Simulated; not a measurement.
# F6TiPr2, r2SCAN: a self-consistent calculation at fixed positions

Program: an electronic-structure code (development build), plane waves with its own PAW datasets. The cell is a known structure type with other elements put in, at an estimated volume. It was generated, and needn't be a real material.

## Input

Lengths are in Å, energies in eV and positions fractional. Keys for the starting density, mixing and convergence are left out.

```yaml
crystal:
  lattice:
    - [5.491421, 0.0, 0.0]
    - [-2.74571, 4.755715, 0.0]
    - [0.0, 0.0, 4.47385]
  atoms:
    - { symbol: F, position: [0.156, 0.844, 0.244] }
    - { symbol: F, position: [0.156, 0.312, 0.244] }
    - { symbol: F, position: [0.688, 0.844, 0.244] }
    - { symbol: F, position: [0.844, 0.156, 0.756] }
    - { symbol: F, position: [0.312, 0.156, 0.756] }
    - { symbol: F, position: [0.844, 0.688, 0.756] }
    - { symbol: Ti, position: [0.0, 0.0, 0.0], spin: 1.0 }
    - { symbol: Pr, position: [0.3333, 0.6667, 0.7], spin: 2.0 }
    - { symbol: Pr, position: [0.6667, 0.3333, 0.3], spin: 2.0 }
kpoints:
  mp_grid: { grid: [4, 4, 4], shift: [0.0, 0.0, 0.0] }
magnetization:
  spin_polarized: true
  magnetic_field: -168.79
scf:
  occupations: { method: tetrahedron }
hamiltonian:
  pseudopotentials: { kind: paw }
  xc: r2scan
basis:
  ecutwfc: 500
```

## Result

- Free energy: -21272.7788 eV per cell, -2363.6421 eV per atom (its zero depends on the PAW datasets)
- Valence electrons: 80
- k-points at the start of the run: 36 (the crystal's symmetry wasn't imposed)
- Spin: collinear
- Total spin moment of the cell: about -8.0 μB

Electrons near each atom are the smooth valence density's integral over a sphere (radii in Å: F 0.96, Ti 1.40, Pr 1.40). The spheres may overlap, only waves up to 11 Å⁻¹ are summed, and the values aren't ionic charges. The spin moments are the program's own, from other spheres that don't overlap.

| Atom | Electrons | Spin moment, μB |
|---|---|---|
| F 1 | 6.82 | -0.02 |
| F 2 | 6.82 | -0.02 |
| F 3 | 6.82 | -0.02 |
| F 4 | 6.82 | -0.02 |
| F 5 | 6.82 | -0.02 |
| F 6 | 6.82 | -0.02 |
| Ti 7 | 13.25 | -0.90 |
| Pr 8 | 10.57 | -2.78 |
| Pr 9 | 10.57 | -2.78 |

Long-wave Fourier components of the smooth valence density, as its integral over the cell times exp(-iG·r), in electrons:

| h k l | d, Å | Re | Im |
|---|---|---|---|
| 0 1 0 | 4.756 | 9.92 | -0.01 |
| 1 0 0 | 4.756 | 9.92 | -0.01 |
| 1 -1 0 | 4.756 | 9.92 | 0.00 |
| 0 0 1 | 4.474 | 5.27 | 0.00 |
| 0 1 1 | 3.259 | 7.93 | -0.01 |
| 0 1 -1 | 3.259 | 12.4 | 0.00 |
| 1 0 1 | 3.259 | 12.4 | 0.00 |
| 1 0 -1 | 3.259 | 7.93 | -0.01 |
| 1 -1 1 | 3.259 | 7.93 | 0.00 |
| 1 -1 -1 | 3.259 | 12.4 | 0.00 |
| 1 1 0 | 2.746 | 7.10 | 0.04 |
| 1 -2 0 | 2.746 | 7.09 | -0.02 |
| 2 -1 0 | 2.746 | 7.09 | 0.02 |
| 0 2 0 | 2.378 | -11.9 | 0.00 |

This state isn't known to be the ground state. An open f shell has many self-consistent states, and a run often ends in a higher one.
